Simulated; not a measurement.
# N6Mg6B2, LDA: a self-consistent calculation at fixed positions

Program: an electronic-structure code (development build), plane waves with its own PAW datasets. The cell is strained, with displaced atoms. It was generated, and needn't be a real material.

## Input

Lengths are in Å, energies in eV and positions fractional. Keys for the starting density, mixing and convergence are left out.

```yaml
crystal:
  lattice:
    - [1.745279, 3.077343, 0.126286]
    - [-1.887976, 3.159736, 0.180483]
    - [-0.245183, 0.801253, 16.342364]
  atoms:
    - { symbol: "N", position: [0.315106, 0.345849, 0.25499] }
    - { symbol: "N", position: [0.672779, 0.698477, 0.746991] }
    - { symbol: "N", position: [0.009802, 0.003251, 0.086446] }
    - { symbol: "N", position: [0.024949, 0.98145, 0.583658] }
    - { symbol: "N", position: [0.983199, 0.005314, 0.424268] }
    - { symbol: "N", position: [0.936399, 0.00148, 0.916668] }
    - { symbol: Mg, position: [0.331045, 0.344502, 0.127974] }
    - { symbol: Mg, position: [0.663785, 0.668612, 0.632337] }
    - { symbol: Mg, position: [0.27392, 0.401634, 0.371302] }
    - { symbol: Mg, position: [0.654416, 0.676452, 0.872145] }
    - { symbol: Mg, position: [0.973669, 0.042087, 0.257828] }
    - { symbol: Mg, position: [0.007086, 0.982132, 0.749144] }
    - { symbol: B, position: [0.969766, 0.011207, 0.006415] }
    - { symbol: B, position: [0.987385, 0.006549, 0.50578] }
kpoints:
  mp_grid: { grid: [6, 6, 2], shift: [0.5, 0.0, 0.0] }
magnetization:
  spin_polarized: false
scf:
  occupations: { method: fermi_dirac }
  lower_state_search: "off"
hamiltonian:
  pseudopotentials: { kind: paw }
  xc: lda
basis:
  ecutwfc: 420
```

## Result

- Free energy: -13963.4322 eV per cell, -997.3880 eV per atom (its zero depends on the PAW datasets)
- Energy extrapolated to zero smearing: -13963.4322 eV per cell
- Valence electrons: 96
- k-points at the start of the run: 36
- Spin: not polarised

Electrons near each atom are the smooth valence density's integral over a sphere (radii in Å: N 1.02, Mg 1.40, B 1.15). The spheres may overlap, only waves up to 11 Å⁻¹ are summed, and the values aren't ionic charges.

| Atom | Electrons |
|---|---|
| N 1 | 4.92 |
| N 2 | 4.95 |
| N 3 | 5.13 |
| N 4 | 5.18 |
| N 5 | 5.09 |
| N 6 | 4.93 |
| Mg 7 | 9.31 |
| Mg 8 | 9.55 |
| Mg 9 | 9.46 |
| Mg 10 | 9.38 |
| Mg 11 | 9.50 |
| Mg 12 | 9.56 |
| B 13 | 3.95 |
| B 14 | 4.59 |

Long-wave Fourier components of the smooth valence density, as its integral over the cell times exp(-iG·r), in electrons:

| h k l | d, Å | Re | Im |
|---|---|---|---|
| 0 0 1 | 16.279 | -0.74 | 0.30 |
| 0 0 2 | 8.139 | -15.3 | 0.27 |
| 0 0 3 | 5.426 | 1.74 | -0.50 |
| 0 0 4 | 4.070 | -11.7 | -0.80 |
| 0 0 5 | 3.256 | -4.60 | -0.66 |
| 0 1 0 | 3.195 | 11.6 | 2.10 |
| 0 1 1 | 3.179 | -25.6 | 2.17 |
| 1 1 1 | 3.106 | 21.7 | -0.30 |
| 1 1 0 | 3.105 | 13.0 | 1.95 |
| 0 1 -1 | 3.092 | 27.1 | -4.73 |
| 1 0 0 | 3.076 | 15.2 | 0.77 |
| 0 1 2 | 3.051 | -1.03 | -1.33 |
| 1 0 1 | 3.037 | -26.4 | -0.75 |
| 1 0 -1 | 3.009 | 21.0 | 4.37 |

This state isn't known to be the ground state.
